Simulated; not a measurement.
# F6FeSnGdPd2Al3, PBE: a self-consistent calculation at fixed positions

Program: an electronic-structure code (development build), plane waves with its own PAW datasets. The cell is a stack of two films. It was generated, and needn't be a real material.

## Input

Lengths are in Å, energies in eV and positions fractional. Keys for the starting density, mixing and convergence are left out.

```yaml
crystal:
  lattice:
    - [5.450225, 0.070483, 0.007148]
    - [-2.788559, -4.894206, 0.05825]
    - [0.012417, -0.119301, 9.147271]
  atoms:
    - { symbol: F, position: [0.922073, 0.654417, 0.34208] }
    - { symbol: F, position: [0.281859, 0.505876, 0.15998] }
    - { symbol: F, position: [0.75887, 0.468332, 0.067003] }
    - { symbol: F, position: [0.937036, 0.16285, 0.414104] }
    - { symbol: F, position: [0.914382, 0.032742, 0.141796] }
    - { symbol: F, position: [0.442034, 0.092146, 0.236752] }
    - { symbol: Fe, position: [0.434582, 0.407312, 0.389558] }
    - { symbol: Sn, position: [0.07935, 0.730622, 0.135861] }
    - { symbol: Gd, position: [0.789079, 0.34782, 0.875638] }
    - { symbol: Pd, position: [0.443569, 0.667269, 0.861628] }
    - { symbol: Pd, position: [0.117253, 0.017179, 0.85661] }
    - { symbol: Al, position: [0.786703, 0.828291, 0.630892] }
    - { symbol: Al, position: [0.28321, 0.830513, 0.645177] }
    - { symbol: Al, position: [0.306596, 0.350814, 0.641075] }
kpoints:
  mp_grid: { grid: [4, 4, 2], shift: [0.5, 0.0, 0.5] }
magnetization:
  spin_polarized: false
scf:
  occupations: { method: fermi_dirac }
  lower_state_search: "off"
hamiltonian:
  pseudopotentials: { kind: paw }
  xc: pbe
basis:
  ecutwfc: 420
```

## Result

- Free energy: -40235.1114 eV per cell, -2873.9365 eV per atom (its zero depends on the PAW datasets)
- Energy extrapolated to zero smearing: -40234.5148 eV per cell
- Valence electrons: 135
- k-points at the start of the run: 16
- Spin: not polarised

Electrons near each atom are the smooth valence density's integral over a sphere (radii in Å: F 0.96, Fe 1.40, Sn 1.40, Gd 1.40, Pd 1.40, Al 1.40). The spheres may overlap, only waves up to 11 Å⁻¹ are summed, and the values aren't ionic charges.

| Atom | Electrons |
|---|---|
| F 1 | 6.68 |
| F 2 | 6.66 |
| F 3 | 6.96 |
| F 4 | 6.55 |
| F 5 | 6.60 |
| F 6 | 6.63 |
| Fe 7 | 14.94 |
| Sn 8 | 12.83 |
| Gd 9 | 16.06 |
| Pd 10 | 17.25 |
| Pd 11 | 17.28 |
| Al 12 | 1.96 |
| Al 13 | 2.03 |
| Al 14 | 2.24 |

Long-wave Fourier components of the smooth valence density, as its integral over the cell times exp(-iG·r), in electrons:

| h k l | d, Å | Re | Im |
|---|---|---|---|
| 0 0 1 | 9.145 | 30.5 | -5.62 |
| 0 1 0 | 4.856 | -13.9 | -1.52 |
| 1 -1 0 | 4.806 | 11.0 | -10.4 |
| 1 0 0 | 4.700 | 6.91 | -7.21 |
| 0 0 2 | 4.572 | -11.4 | 35.1 |
| 0 1 1 | 4.336 | -0.96 | 18.1 |
| 1 -1 -1 | 4.272 | -3.98 | -4.48 |
| 0 1 -1 | 4.244 | 2.84 | 3.20 |
| 1 -1 1 | 4.237 | -23.0 | -6.04 |
| 1 0 1 | 4.207 | 7.99 | -2.15 |
| 1 0 -1 | 4.155 | 12.4 | 5.87 |
| 0 1 2 | 3.373 | 4.92 | -12.8 |
| 1 -1 -2 | 3.329 | 3.23 | -11.2 |
| 1 0 2 | 3.303 | 0.91 | -1.39 |

This state isn't known to be the ground state.
